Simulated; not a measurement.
# TaC, a composed functional: a self-consistent calculation at fixed positions

Program: an electronic-structure code (development build), plane waves with its own PAW datasets. The cell matches entry 1011324 of the Crystallography Open Database, at 0.997 times its volume per atom.

## Input

Lengths are in Å, energies in eV and positions fractional. Keys for the starting density, mixing and convergence are left out.

```yaml
crystal:
  lattice:
    - [0.0, 2.24249044, 2.24249044]
    - [2.24249044, 0.0, 2.24249044]
    - [2.24249044, 2.24249044, 0.0]
  atoms:
    - { symbol: Ta, position: [0.0, 0.0, 0.0] }
    - { symbol: C, position: [0.5, 0.5, 0.5] }
kpoints:
  mp_grid: { grid: [7, 7, 7], shift: [0.0, 0.0, 0.0] }
magnetization:
  spin_polarized: false
scf:
  occupations: { method: fermi_dirac }
  lower_state_search: "off"
hamiltonian:
  pseudopotentials: { kind: paw }
  xc: { exchange: { slater: 0.31, b88: 0.69 }, correlation: lyp }
basis:
  ecutwfc: 420
```

## Result

- Free energy: -10089.8689 eV per cell, -5044.9344 eV per atom (its zero depends on the PAW datasets)
- Energy extrapolated to zero smearing: -10089.8604 eV per cell
- Valence electrons: 17
- k-points at the start of the run: 20
- Spin: not polarised

Electrons near each atom are the smooth valence density's integral over a sphere (radii in Å: Ta 1.40, C 1.06). The spheres may overlap, only waves up to 11 Å⁻¹ are summed, and the values aren't ionic charges.

| Atom | Electrons |
|---|---|
| Ta 1 | 11.54 |
| C 2 | 4.07 |

Long-wave Fourier components of the smooth valence density, as its integral over the cell times exp(-iG·r), in electrons:

| h k l | d, Å | Re | Im |
|---|---|---|---|
| 0 1 0 | 2.589 | 3.37 | 0.00 |
| 1 0 0 | 2.589 | 3.37 | 0.00 |
| 1 1 1 | 2.589 | 3.37 | 0.00 |
| 0 0 1 | 2.589 | 3.37 | 0.00 |
| 0 1 1 | 2.243 | 5.91 | 0.00 |
| 1 0 1 | 2.243 | 5.91 | 0.00 |
| 1 1 0 | 2.243 | 5.91 | 0.00 |
| 1 -1 0 | 1.586 | 2.47 | 0.00 |
| 0 1 -1 | 1.586 | 2.47 | 0.00 |
| 1 0 -1 | 1.586 | 2.47 | 0.00 |
| 1 1 2 | 1.586 | 2.47 | 0.00 |
| 1 2 1 | 1.586 | 2.47 | 0.00 |
| 2 1 1 | 1.586 | 2.47 | 0.00 |
| 1 -1 1 | 1.352 | 0.76 | 0.00 |

This state isn't known to be the ground state.
